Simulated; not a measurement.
# N4Be4O2, PBE: a self-consistent calculation at fixed positions

Program: an electronic-structure code (development build), plane waves with its own PAW datasets. The cell is a known structure type with other elements put in, at an estimated volume. It was generated, and needn't be a real material.

## Input

Lengths are in Å, energies in eV and positions fractional. Keys for the starting density, mixing and convergence are left out.

```yaml
crystal:
  lattice:
    - [-2.479434, 2.479434, 3.067116]
    - [2.479434, -2.479434, 3.067116]
    - [2.479434, 2.479434, -3.067116]
  atoms:
    - { symbol: "N", position: [0.3312, 0.8312, 0.1624] }
    - { symbol: "N", position: [0.8312, 0.6688, 0.5] }
    - { symbol: "N", position: [0.6688, 0.1688, 0.8376] }
    - { symbol: "N", position: [0.1688, 0.3312, 0.5] }
    - { symbol: Be, position: [0.8794, 0.3794, 0.2588] }
    - { symbol: Be, position: [0.3794, 0.1206, 0.5] }
    - { symbol: Be, position: [0.1206, 0.6206, 0.7412] }
    - { symbol: Be, position: [0.6206, 0.8794, 0.5] }
    - { symbol: O, position: [0.25, 0.25, 0.0] }
    - { symbol: O, position: [0.75, 0.75, 0.0] }
kpoints:
  mp_grid: { grid: [5, 5, 5], shift: [0.0, 0.0, 0.0] }
magnetization:
  spin_polarized: false
scf:
  occupations: { method: fermi_dirac }
  lower_state_search: "off"
hamiltonian:
  pseudopotentials: { kind: paw }
  xc: pbe
basis:
  ecutwfc: 420
```

## Result

- Free energy: -3026.4503 eV per cell, -302.6450 eV per atom (its zero depends on the PAW datasets)
- Energy extrapolated to zero smearing: -3026.3562 eV per cell
- Valence electrons: 40
- k-points at the start of the run: 18
- Spin: not polarised

Electrons near each atom are the smooth valence density's integral over a sphere (radii in Å: N 1.02, Be 1.31, O 0.95). The spheres may overlap, only waves up to 11 Å⁻¹ are summed, and the values aren't ionic charges.

| Atom | Electrons |
|---|---|
| N 1 | 5.10 |
| N 2 | 5.10 |
| N 3 | 5.10 |
| N 4 | 5.10 |
| Be 5 | 5.63 |
| Be 6 | 5.63 |
| Be 7 | 5.63 |
| Be 8 | 5.63 |
| O 9 | 5.21 |
| O 10 | 5.21 |

Long-wave Fourier components of the smooth valence density, as its integral over the cell times exp(-iG·r), in electrons:

| h k l | d, Å | Re | Im |
|---|---|---|---|
| 0 0 1 | 3.506 | 4.03 | 0.00 |
| 1 -1 0 | 3.506 | 4.03 | 0.00 |
| 1 1 -1 | 3.067 | 8.16 | 0.00 |
| 1 -1 1 | 2.479 | 1.54 | 0.00 |
| 1 -1 -1 | 2.479 | 1.54 | 0.00 |
| 1 1 0 | 2.309 | -10.2 | 0.00 |
| 0 2 -1 | 2.309 | -10.2 | 0.00 |
| 1 1 -2 | 2.309 | -10.2 | 0.00 |
| 2 0 -1 | 2.309 | -10.2 | 0.00 |
| 1 0 1 | 2.086 | -6.20 | 0.00 |
| 0 1 1 | 2.086 | 6.20 | 0.00 |
| 0 1 -2 | 2.086 | -6.20 | 0.00 |
| 1 -2 1 | 2.086 | 6.20 | 0.00 |
| 1 0 -2 | 2.086 | 6.20 | 0.00 |

This state isn't known to be the ground state.
